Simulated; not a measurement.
# Ti4S4, r2SCAN: a self-consistent calculation at fixed positions

Program: an electronic-structure code (development build), plane waves with its own PAW datasets. The cell is strained, with displaced atoms. It was generated, and needn't be a real material.

## Input

Lengths are in Å, energies in eV and positions fractional. Keys for the starting density, mixing and convergence are left out.

```yaml
crystal:
  lattice:
    - [4.957638, 2.84401, -0.006867]
    - [-1.644423, 2.829941, -0.000391]
    - [-0.006319, -0.004529, 6.372696]
  atoms:
    - { symbol: Ti, position: [0.992608, 0.985991, 0.995444], spin: 1.0 }
    - { symbol: Ti, position: [0.502759, 0.493364, 0.993143], spin: 1.0 }
    - { symbol: Ti, position: [0.993758, 0.001509, 0.504172], spin: 1.0 }
    - { symbol: Ti, position: [0.484262, 0.509263, 0.49002], spin: 1.0 }
    - { symbol: S, position: [0.16954, 0.494662, 0.245735], spin: 0.0 }
    - { symbol: S, position: [0.661086, 0.006513, 0.247738], spin: 0.0 }
    - { symbol: S, position: [0.346788, 0.995377, 0.75094], spin: 0.0 }
    - { symbol: S, position: [0.834615, 0.491615, 0.748285], spin: 0.0 }
kpoints:
  mp_grid: { grid: [3, 6, 3], shift: [0.5, 0.5, 0.0] }
magnetization:
  spin_polarized: true
scf:
  occupations: { method: gaussian, width: 0.0995 }
hamiltonian:
  pseudopotentials: { kind: paw }
  xc: r2scan
basis:
  ecutwfc: 500
```

## Result

- Free energy: -13653.3819 eV per cell, -1706.6727 eV per atom (its zero depends on the PAW datasets)
- Energy extrapolated to zero smearing: -13653.3707 eV per cell
- Valence electrons: 72
- k-points at the start of the run: 27
- Spin: collinear
- Total spin moment of the cell: about 0.0 μB

Electrons near each atom are the smooth valence density's integral over a sphere (radii in Å: Ti 1.40, S 1.32). The spheres may overlap, only waves up to 11 Å⁻¹ are summed, and the values aren't ionic charges. The spin moments are the program's own, from other spheres that don't overlap.

| Atom | Electrons | Spin moment, μB |
|---|---|---|
| Ti 1 | 11.09 | 0.17 |
| Ti 2 | 11.18 | -0.20 |
| Ti 3 | 11.07 | 0.22 |
| Ti 4 | 11.15 | -0.20 |
| S 5 | 5.67 | 0.00 |
| S 6 | 5.68 | 0.00 |
| S 7 | 5.69 | 0.00 |
| S 8 | 5.71 | 0.00 |

Long-wave Fourier components of the smooth valence density, as the integral over the cell of the density times exp(-iG·r), in electrons:

| h k l | d, Å | Re | Im |
|---|---|---|---|
| 0 0 1 | 6.373 | 0.19 | 0.37 |
| 1 0 0 | 5.715 | -0.50 | 0.11 |
| 1 0 -1 | 4.260 | 0.29 | 0.44 |
| 1 0 1 | 4.250 | -0.43 | 1.65 |
| 0 1 0 | 3.273 | -0.03 | 0.45 |
| 0 0 2 | 3.186 | 18.8 | 1.41 |
| 0 1 -1 | 2.912 | 0.07 | -0.56 |
| 0 1 1 | 2.911 | -0.14 | 0.52 |
| 2 0 0 | 2.858 | 23.5 | 2.52 |
| 1 -1 0 | 2.847 | 22.6 | 0.93 |
| 1 1 0 | 2.833 | 23.0 | 1.61 |
| 1 0 -2 | 2.786 | 0.24 | 1.51 |
| 1 0 2 | 2.780 | 0.41 | -1.51 |
| 2 0 -1 | 2.610 | 7.12 | -2.03 |

This state isn't known to be the ground state.
